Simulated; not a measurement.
# C2SiH6, a composed functional: a self-consistent calculation at fixed positions

Program: an electronic-structure code (development build), plane waves with its own PAW datasets. The system is an isolated atom, molecule or cluster in a periodic box.

## Input

Lengths are in Å, energies in eV and positions fractional. Keys for the starting density, mixing and convergence are left out.

```yaml
crystal:
  lattice:
    - [9.617309, 0.0, 0.0]
    - [0.0, 10.413234, 0.0]
    - [0.0, 0.0, 11.568877]
  atoms:
    - { symbol: C, position: [0.514490528, 0.436834944, 0.642171974] }
    - { symbol: C, position: [0.43800953, 0.431515376, 0.523790612] }
    - { symbol: Si, position: [0.460487131, 0.543332941, 0.42356778] }
    - { symbol: H, position: [0.499331315, 0.348002946, 0.68642486] }
    - { symbol: H, position: [0.623196485, 0.441232169, 0.617739173] }
    - { symbol: H, position: [0.470799034, 0.518329675, 0.686759928] }
    - { symbol: H, position: [0.376803515, 0.357664326, 0.496856119] }
    - { symbol: H, position: [0.390453943, 0.524519933, 0.313240072] }
    - { symbol: H, position: [0.542613397, 0.651997054, 0.44007281] }
kpoints:
  mp_grid: { grid: [1, 1, 1], shift: [0, 0, 0] }
magnetization:
  spin_polarized: false
scf:
  occupations: { method: gaussian, width: 0.0209 }
hamiltonian:
  pseudopotentials: { kind: paw }
  xc:
    exchange: pbe
    correlation: pbe
    exx: { coeff: 0.129, omega: 0.115 }
basis:
  ecutwfc: 420
```

## Result

- Free energy: -1231.7303 eV per cell, -136.8589 eV per atom (its zero depends on the PAW datasets)
- Valence electrons: 18
- k-points at the start of the run: 1
- Spin: not polarised

Electrons near each atom are the smooth valence density's integral over a sphere (radii in Å: C 1.06, Si 1.40, H 0.66). The spheres may overlap, only waves up to 11 Å⁻¹ are summed, and the values aren't ionic charges.

| Atom | Electrons |
|---|---|
| C 1 | 4.63 |
| C 2 | 4.40 |
| Si 3 | 4.35 |
| H 4 | 0.91 |
| H 5 | 0.88 |
| H 6 | 0.89 |
| H 7 | 0.96 |
| H 8 | 0.73 |
| H 9 | 0.77 |

Long-wave Fourier components of the smooth valence density, as its integral over the cell times exp(-iG·r), in electrons:

| h k l | d, Å | Re | Im |
|---|---|---|---|
| 0 0 1 | 11.569 | -13.2 | 3.06 |
| 0 1 0 | 10.413 | -15.0 | -2.99 |
| 1 0 0 | 9.617 | -15.6 | -2.52 |
| 0 1 1 | 7.740 | 13.9 | -0.45 |
| 0 1 -1 | 7.740 | 8.02 | 4.71 |
| 1 0 1 | 7.396 | 10.3 | -0.89 |
| 1 0 -1 | 7.396 | 12.6 | 5.17 |
| 1 1 0 | 7.065 | 12.5 | 4.76 |
| 1 -1 0 | 7.065 | 13.6 | -0.43 |
| 1 1 1 | 6.030 | -10.3 | -0.93 |
| 1 1 -1 | 6.030 | -7.17 | -6.21 |
| 1 -1 1 | 6.030 | -6.48 | 2.46 |
| 1 -1 -1 | 6.030 | -14.0 | -2.51 |
| 0 0 2 | 5.784 | 4.02 | -2.97 |

This state isn't known to be the ground state.
